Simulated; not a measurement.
# O8P2H4Rb2, r2SCAN: a self-consistent calculation at fixed positions

Program: an electronic-structure code (development build), plane waves with its own PAW datasets. The cell is disordered. It was generated, and needn't be a real material.

## Input

Lengths are in Å, energies in eV and positions fractional. Keys for the starting density, mixing and convergence are left out.

```yaml
crystal:
  lattice:
    - [6.612568, -0.170983, -0.311732]
    - [1.042816, 6.41358, 0.702491]
    - [-0.05957, -0.15324, 4.957298]
  atoms:
    - { symbol: O, position: [0.066085, 0.741985, 0.416604] }
    - { symbol: O, position: [0.583956, 0.18559, 0.56524] }
    - { symbol: O, position: [0.065888, 0.818374, 0.77387] }
    - { symbol: O, position: [0.825775, 0.587724, 0.774929] }
    - { symbol: P, position: [0.674884, 0.480596, 0.424734] }
    - { symbol: P, position: [0.453167, 0.793216, 0.521457] }
    - { symbol: H, position: [0.651798, 0.473077, 0.92074] }
    - { symbol: H, position: [0.000904, 0.697848, 0.060268] }
    - { symbol: H, position: [0.24201, 0.972299, 0.790931] }
    - { symbol: H, position: [0.456563, 0.943912, 0.83875] }
    - { symbol: Rb, position: [0.800545, 0.080959, 0.096454] }
    - { symbol: Rb, position: [0.244819, 0.381765, 0.833172] }
    - { symbol: O, position: [0.363361, 0.72617, 0.117549] }
    - { symbol: O, position: [0.24593, 0.993356, 0.170845] }
    - { symbol: O, position: [0.607465, 0.722374, 0.945645] }
    - { symbol: O, position: [0.759951, 0.855808, 0.61505] }
kpoints:
  mp_grid: { grid: [3, 3, 4], shift: [0.0, 0.5, 0.0] }
magnetization:
  spin_polarized: false
scf:
  occupations: { method: gaussian, width: 0.1993 }
  lower_state_search: "off"
hamiltonian:
  pseudopotentials: { kind: paw }
  xc: r2scan
basis:
  ecutwfc: 500
```

## Result

- Free energy: -12654.9204 eV per cell, -790.9325 eV per atom (its zero depends on the PAW datasets)
- Energy extrapolated to zero smearing: -12654.8712 eV per cell
- Valence electrons: 80
- k-points at the start of the run: 19
- Spin: not polarised

Electrons near each atom are the smooth valence density's integral over a sphere (radii in Å: O 0.95, P 1.39, H 0.66, Rb 1.40). The spheres may overlap, only waves up to 11 Å⁻¹ are summed, and the values aren't ionic charges.

| Atom | Electrons |
|---|---|
| O 1 | 5.28 |
| O 2 | 5.39 |
| O 3 | 5.33 |
| O 4 | 5.39 |
| P 5 | 4.02 |
| P 6 | 4.12 |
| H 7 | 0.46 |
| H 8 | 0.41 |
| H 9 | 0.46 |
| H 10 | 0.50 |
| Rb 11 | 7.51 |
| Rb 12 | 7.48 |
| O 13 | 5.35 |
| O 14 | 5.33 |
| O 15 | 5.39 |
| O 16 | 5.32 |

Long-wave Fourier components of the smooth valence density, as the integral over the cell of the density times exp(-iG·r), in electrons:

| h k l | d, Å | Re | Im |
|---|---|---|---|
| 1 0 0 | 6.551 | -2.90 | 4.13 |
| 0 1 0 | 6.458 | 5.69 | 20.1 |
| 1 1 0 | 4.942 | 2.40 | 4.18 |
| 0 0 1 | 4.934 | 3.88 | 9.38 |
| 1 -1 0 | 4.319 | -0.05 | -5.08 |
| 0 1 1 | 4.089 | -2.05 | -6.82 |
| 1 0 -1 | 4.078 | 5.95 | -7.82 |
| 1 0 1 | 3.817 | -6.46 | -3.62 |
| 0 1 -1 | 3.772 | 2.16 | 8.22 |
| 1 1 1 | 3.513 | -5.73 | -23.4 |
| 1 1 -1 | 3.471 | 8.82 | 2.10 |
| 1 -1 -1 | 3.426 | 1.95 | 2.72 |
| 2 0 0 | 3.276 | -10.6 | -4.98 |
| 0 2 0 | 3.229 | -9.31 | -0.25 |

This state isn't known to be the ground state.
